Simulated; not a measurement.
# Ti6C4Al2, PBE: a self-consistent calculation at fixed positions

Program: an electronic-structure code (development build), plane waves with its own PAW datasets. The cell is strained, with displaced atoms. It was generated, and needn't be a real material.

## Input

Lengths are in Å, energies in eV and positions fractional. Keys for the starting density, mixing and convergence are left out.

```yaml
crystal:
  lattice:
    - [1.624519, 2.768533, -0.005228]
    - [-1.554189, 2.727928, 0.035338]
    - [-0.247332, 0.105989, 18.861834]
  atoms:
    - { symbol: Ti, position: [0.895032, 0.054565, 0.999311] }
    - { symbol: Ti, position: [0.001921, 0.039337, 0.503837] }
    - { symbol: C, position: [0.346782, 0.287627, 0.572275] }
    - { symbol: C, position: [0.639433, 0.705187, 0.067775] }
    - { symbol: C, position: [0.323767, 0.334312, 0.924615] }
    - { symbol: C, position: [0.660437, 0.667269, 0.426603] }
    - { symbol: Ti, position: [0.289807, 0.3469, 0.135343] }
    - { symbol: Ti, position: [0.676624, 0.67589, 0.628286] }
    - { symbol: Ti, position: [0.347795, 0.350581, 0.36619] }
    - { symbol: Ti, position: [0.62819, 0.721684, 0.869267] }
    - { symbol: Al, position: [0.014145, 0.031352, 0.245317] }
    - { symbol: Al, position: [0.985974, 0.001474, 0.750411] }
kpoints:
  mp_grid: { grid: [6, 7, 1], shift: [0.0, 0.0, 0.5] }
magnetization:
  spin_polarized: false
scf:
  occupations: { method: fermi_dirac }
  lower_state_search: "off"
hamiltonian:
  pseudopotentials: { kind: paw }
  xc: pbe
basis:
  ecutwfc: 420
```

## Result

- Free energy: -17084.2704 eV per cell, -1423.6892 eV per atom (its zero depends on the PAW datasets)
- Energy extrapolated to zero smearing: -17084.1925 eV per cell
- Valence electrons: 94
- k-points at the start of the run: 22
- Spin: not polarised

Electrons near each atom are the smooth valence density's integral over a sphere (radii in Å: Ti 1.40, C 1.06, Al 1.40). The spheres may overlap, only waves up to 11 Å⁻¹ are summed, and the values aren't ionic charges.

| Atom | Electrons |
|---|---|
| Ti 1 | 11.18 |
| Ti 2 | 11.13 |
| C 3 | 3.93 |
| C 4 | 3.78 |
| C 5 | 3.88 |
| C 6 | 3.78 |
| Ti 7 | 11.00 |
| Ti 8 | 11.23 |
| Ti 9 | 11.05 |
| Ti 10 | 11.21 |
| Al 11 | 2.10 |
| Al 12 | 2.00 |

Long-wave Fourier components of the smooth valence density, as its integral over the cell times exp(-iG·r), in electrons:

| h k l | d, Å | Re | Im |
|---|---|---|---|
| 0 0 1 | 18.856 | -0.09 | -0.03 |
| 0 0 2 | 9.428 | 22.8 | -0.33 |
| 0 0 3 | 6.285 | -0.51 | 2.58 |
| 0 0 4 | 4.714 | -18.5 | -0.97 |
| 0 0 5 | 3.771 | 1.35 | 2.29 |
| 0 0 6 | 3.143 | 12.4 | -1.83 |
| 1 0 0 | 2.782 | -5.28 | 2.73 |
| 1 0 -1 | 2.759 | 12.9 | 3.67 |
| 1 1 0 | 2.747 | -5.84 | 0.68 |
| 1 0 1 | 2.745 | -14.8 | 1.32 |
| 1 1 1 | 2.723 | 11.7 | 2.25 |
| 0 1 0 | 2.720 | -1.69 | -2.36 |
| 1 1 -1 | 2.714 | -14.5 | 4.14 |
| 0 1 1 | 2.703 | -12.6 | 3.11 |

This state isn't known to be the ground state.
